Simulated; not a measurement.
# CsRbN3O6, r2SCAN: a self-consistent calculation at fixed positions

Program: an electronic-structure code (development build), plane waves with its own PAW datasets. The cell is a known structure type with other elements put in, at an estimated volume. It was generated, and needn't be a real material.

## Input

Lengths are in Å, energies in eV and positions fractional. Keys for the starting density, mixing and convergence are left out.

```yaml
crystal:
  lattice:
    - [5.627082, 0.0, 0.0]
    - [0.0, 5.627082, 0.0]
    - [0.0, 0.0, 5.627082]
  atoms:
    - { symbol: Cs, position: [0.0, 0.0, 0.0] }
    - { symbol: Rb, position: [0.5, 0.5, 0.5] }
    - { symbol: "N", position: [0.0, 0.5, 0.5] }
    - { symbol: "N", position: [0.5, 0.0, 0.5] }
    - { symbol: "N", position: [0.5, 0.5, 0.0] }
    - { symbol: O, position: [0.0, 0.24, 0.5] }
    - { symbol: O, position: [0.0, 0.76, 0.5] }
    - { symbol: O, position: [0.5, 0.0, 0.24] }
    - { symbol: O, position: [0.5, 0.0, 0.76] }
    - { symbol: O, position: [0.24, 0.5, 0.0] }
    - { symbol: O, position: [0.76, 0.5, 0.0] }
kpoints:
  mp_grid: { grid: [3, 3, 3], shift: [0.5, 0.5, 0.5] }
magnetization:
  spin_polarized: false
scf:
  occupations: { method: methfessel_paxton, width: 0.1522 }
  lower_state_search: "off"
hamiltonian:
  pseudopotentials: { kind: paw }
  xc: r2scan
basis:
  ecutwfc: 500
```

## Result

- Free energy: -13506.1757 eV per cell, -1227.8342 eV per atom (its zero depends on the PAW datasets)
- Energy extrapolated to zero smearing: -13506.1758 eV per cell
- Valence electrons: 69
- k-points at the start of the run: 4
- Spin: not polarised

Electrons near each atom are the smooth valence density's integral over a sphere (radii in Å: Cs 1.40, Rb 1.40, N 1.02, O 0.95). The spheres may overlap, only waves up to 11 Å⁻¹ are summed, and the values aren't ionic charges.

| Atom | Electrons |
|---|---|
| Cs 1 | 6.69 |
| Rb 2 | 7.51 |
| N 3 | 4.85 |
| N 4 | 4.85 |
| N 5 | 4.85 |
| O 6 | 5.48 |
| O 7 | 5.48 |
| O 8 | 5.48 |
| O 9 | 5.48 |
| O 10 | 5.48 |
| O 11 | 5.48 |

Long-wave Fourier components of the smooth valence density, as its integral over the cell times exp(-iG·r), in electrons:

| h k l | d, Å | Re | Im |
|---|---|---|---|
| 0 0 1 | 5.627 | -4.21 | 0.00 |
| 0 1 0 | 5.627 | -4.21 | 0.00 |
| 1 0 0 | 5.627 | -4.21 | 0.00 |
| 0 1 1 | 3.979 | -3.48 | 0.00 |
| 0 1 -1 | 3.979 | -3.48 | 0.00 |
| 1 0 1 | 3.979 | -3.48 | 0.00 |
| 1 0 -1 | 3.979 | -3.48 | 0.00 |
| 1 1 0 | 3.979 | -3.48 | 0.00 |
| 1 -1 0 | 3.979 | -3.48 | 0.00 |
| 1 1 1 | 3.249 | 7.10 | 0.00 |
| 1 1 -1 | 3.249 | 7.10 | 0.00 |
| 1 -1 1 | 3.249 | 7.10 | 0.00 |
| 1 -1 -1 | 3.249 | 7.10 | 0.00 |
| 0 0 2 | 2.813 | 23.2 | 0.00 |

This state isn't known to be the ground state.
